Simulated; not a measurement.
# Ba2S6, a composed functional: a self-consistent calculation at fixed positions

Program: an electronic-structure code (development build), plane waves with its own PAW datasets. The cell is a known structure type with other elements put in, at an estimated volume, with no exact symmetry. It was generated, and needn't be a real material.

## Input

Lengths are in Å, energies in eV and positions fractional. Keys for the starting density, mixing and convergence are left out.

```yaml
crystal:
  lattice:
    - [7.19342696, 0.19254755, 0.05990222]
    - [0.19254755, 7.25205615, 0.07479072]
    - [0.03496555, 0.04365541, 4.2224052]
  atoms:
    - { symbol: Ba, position: [0.989834, 0.993198, 0.046209] }
    - { symbol: Ba, position: [0.509576, 0.506781, 0.022728] }
    - { symbol: S, position: [0.199548, 0.688907, 0.485025] }
    - { symbol: S, position: [0.680721, 0.832186, 0.54877] }
    - { symbol: S, position: [0.798998, 0.305977, 0.502016] }
    - { symbol: S, position: [0.317482, 0.1904, 0.510705] }
    - { symbol: S, position: [0.030493, 0.482277, 0.258591] }
    - { symbol: S, position: [0.484718, 0.99099, 0.832243] }
kpoints:
  mp_grid: { grid: [3, 3, 4], shift: [0.5, 0.5, 0.5] }
magnetization:
  spin_polarized: false
scf:
  occupations: { method: fermi_dirac, width: 0.032 }
  lower_state_search: "off"
hamiltonian:
  pseudopotentials: { kind: paw }
  xc: { exchange: rpw86, correlation: pbe }
basis:
  ecutwfc: 420
```

## Result

- Free energy: -17516.9858 eV per cell, -2189.6232 eV per atom (its zero depends on the PAW datasets)
- Energy extrapolated to zero smearing: -17516.9858 eV per cell
- Valence electrons: 56
- k-points at the start of the run: 18
- Spin: not polarised

Electrons near each atom are the smooth valence density's integral over a sphere (radii in Å: Ba 1.40, S 1.32). The spheres may overlap, only waves up to 11 Å⁻¹ are summed, and the values aren't ionic charges.

| Atom | Electrons |
|---|---|
| Ba 1 | 7.31 |
| Ba 2 | 7.31 |
| S 3 | 5.25 |
| S 4 | 5.33 |
| S 5 | 5.18 |
| S 6 | 5.20 |
| S 7 | 5.16 |
| S 8 | 5.28 |

Long-wave Fourier components of the smooth valence density, as its integral over the cell times exp(-iG·r), in electrons:

| h k l | d, Å | Re | Im |
|---|---|---|---|
| 0 1 0 | 7.243 | 0.77 | -0.02 |
| 1 0 0 | 7.185 | -1.24 | -0.50 |
| 1 1 0 | 5.242 | 2.13 | 0.45 |
| 1 -1 0 | 4.971 | 0.96 | 1.68 |
| 0 0 1 | 4.221 | -3.40 | -1.68 |
| 0 1 1 | 3.679 | 0.44 | 7.12 |
| 1 0 1 | 3.665 | -2.62 | -6.81 |
| 0 2 0 | 3.622 | 6.20 | 1.53 |
| 0 1 -1 | 3.616 | 2.06 | -5.16 |
| 1 0 -1 | 3.615 | 0.05 | 7.79 |
| 2 0 0 | 3.593 | 5.19 | -0.66 |
| 1 1 1 | 3.330 | 8.44 | -3.39 |
| 1 2 0 | 3.305 | -7.87 | 0.87 |
| 2 1 0 | 3.289 | 7.46 | 2.83 |

This state isn't known to be the ground state.
